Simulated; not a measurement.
# Ag16Se7S, LDA: a self-consistent calculation at fixed positions

Program: an electronic-structure code (development build), plane waves with its own PAW datasets. The cell is a crystal's, with a point defect. It was generated, and needn't be a real material.

## Input

Lengths are in Å, energies in eV and positions fractional. Keys for the starting density, mixing and convergence are left out.

```yaml
crystal:
  lattice:
    - [7.091868, -0.006751, -0.097188]
    - [-0.067209, 7.950762, 4.370339]
    - [-0.119383, 0.032397, 8.681945]
  atoms:
    - { symbol: Ag, position: [0.381736, 0.998661, 0.006161] }
    - { symbol: Ag, position: [0.377562, 0.99665, 0.502973] }
    - { symbol: Ag, position: [0.603908, 0.993002, 0.244426] }
    - { symbol: Ag, position: [0.606071, 0.994361, 0.756713] }
    - { symbol: Ag, position: [0.378583, 0.490878, 0.26028] }
    - { symbol: Ag, position: [0.37593, 0.507454, 0.74697] }
    - { symbol: Ag, position: [0.613808, 0.506956, 0.001655] }
    - { symbol: Ag, position: [0.628705, 0.503056, 0.494309] }
    - { symbol: Ag, position: [0.112811, 0.223414, 0.39203] }
    - { symbol: Ag, position: [0.117331, 0.218518, 0.908182] }
    - { symbol: Ag, position: [0.874758, 0.79261, 0.364913] }
    - { symbol: Ag, position: [0.881339, 0.786479, 0.869566] }
    - { symbol: Ag, position: [0.116856, 0.779838, 0.093251] }
    - { symbol: Ag, position: [0.114533, 0.779755, 0.601536] }
    - { symbol: Ag, position: [0.889079, 0.227371, 0.134436] }
    - { symbol: Ag, position: [0.886846, 0.218808, 0.644628] }
    - { symbol: Se, position: [0.294738, 0.27274, 0.128274] }
    - { symbol: S, position: [0.307684, 0.281892, 0.611149] }
    - { symbol: Se, position: [0.707588, 0.710694, 0.159527] }
    - { symbol: Se, position: [0.713571, 0.708211, 0.65287] }
    - { symbol: Se, position: [0.28496, 0.72702, 0.384643] }
    - { symbol: Se, position: [0.305646, 0.727846, 0.872569] }
    - { symbol: Se, position: [0.710026, 0.277854, 0.359155] }
    - { symbol: Se, position: [0.712518, 0.283171, 0.856452] }
kpoints:
  mp_grid: { grid: [3, 3, 3], shift: [0.5, 0.5, 0.5] }
magnetization:
  spin_polarized: false
scf:
  occupations: { method: fermi_dirac }
  lower_state_search: "off"
hamiltonian:
  pseudopotentials: { kind: paw }
  xc: lda
basis:
  ecutwfc: 420
```

## Result

- Free energy: -157877.4648 eV per cell, -6578.2277 eV per atom (its zero depends on the PAW datasets)
- Energy extrapolated to zero smearing: -157877.3552 eV per cell
- Valence electrons: 422
- k-points at the start of the run: 14
- Spin: not polarised

Electrons near each atom are the smooth valence density's integral over a sphere (radii in Å: Ag 1.40, Se 1.40, S 1.32). The spheres may overlap, only waves up to 11 Å⁻¹ are summed, and the values aren't ionic charges.

| Atom | Electrons |
|---|---|
| Ag 1 | 18.12 |
| Ag 2 | 18.08 |
| Ag 3 | 18.10 |
| Ag 4 | 18.06 |
| Ag 5 | 18.04 |
| Ag 6 | 18.02 |
| Ag 7 | 18.04 |
| Ag 8 | 18.06 |
| Ag 9 | 18.19 |
| Ag 10 | 18.16 |
| Ag 11 | 18.25 |
| Ag 12 | 18.21 |
| Ag 13 | 18.20 |
| Ag 14 | 18.26 |
| Ag 15 | 18.20 |
| Ag 16 | 18.15 |
| Se 17 | 15.02 |
| S 18 | 5.11 |
| Se 19 | 15.00 |
| Se 20 | 14.98 |
| Se 21 | 14.97 |
| Se 22 | 14.98 |
| Se 23 | 14.95 |
| Se 24 | 14.96 |

Long-wave Fourier components of the smooth valence density, as the integral over the cell of the density times exp(-iG·r), in electrons:

| h k l | d, Å | Re | Im |
|---|---|---|---|
| 0 1 0 | 7.934 | 7.20 | 11.5 |
| 0 1 1 | 7.639 | -8.50 | -6.69 |
| 0 0 1 | 7.591 | 7.48 | -8.19 |
| 1 0 0 | 7.090 | -27.8 | 7.65 |
| 1 -1 0 | 5.291 | 14.3 | -0.24 |
| 1 1 0 | 5.282 | 28.3 | -12.6 |
| 1 -1 -1 | 5.262 | 7.99 | 12.0 |
| 1 0 -1 | 5.242 | 4.60 | -7.66 |
| 1 1 1 | 5.133 | -5.51 | 10.9 |
| 1 0 1 | 5.123 | -8.19 | -3.70 |
| 0 2 1 | 4.532 | -0.59 | 6.73 |
| 0 1 -1 | 4.502 | 11.8 | -8.45 |
| 0 1 2 | 4.340 | 8.79 | -0.46 |
| 0 2 0 | 3.967 | -75.9 | 1.33 |

This state isn't known to be the ground state.
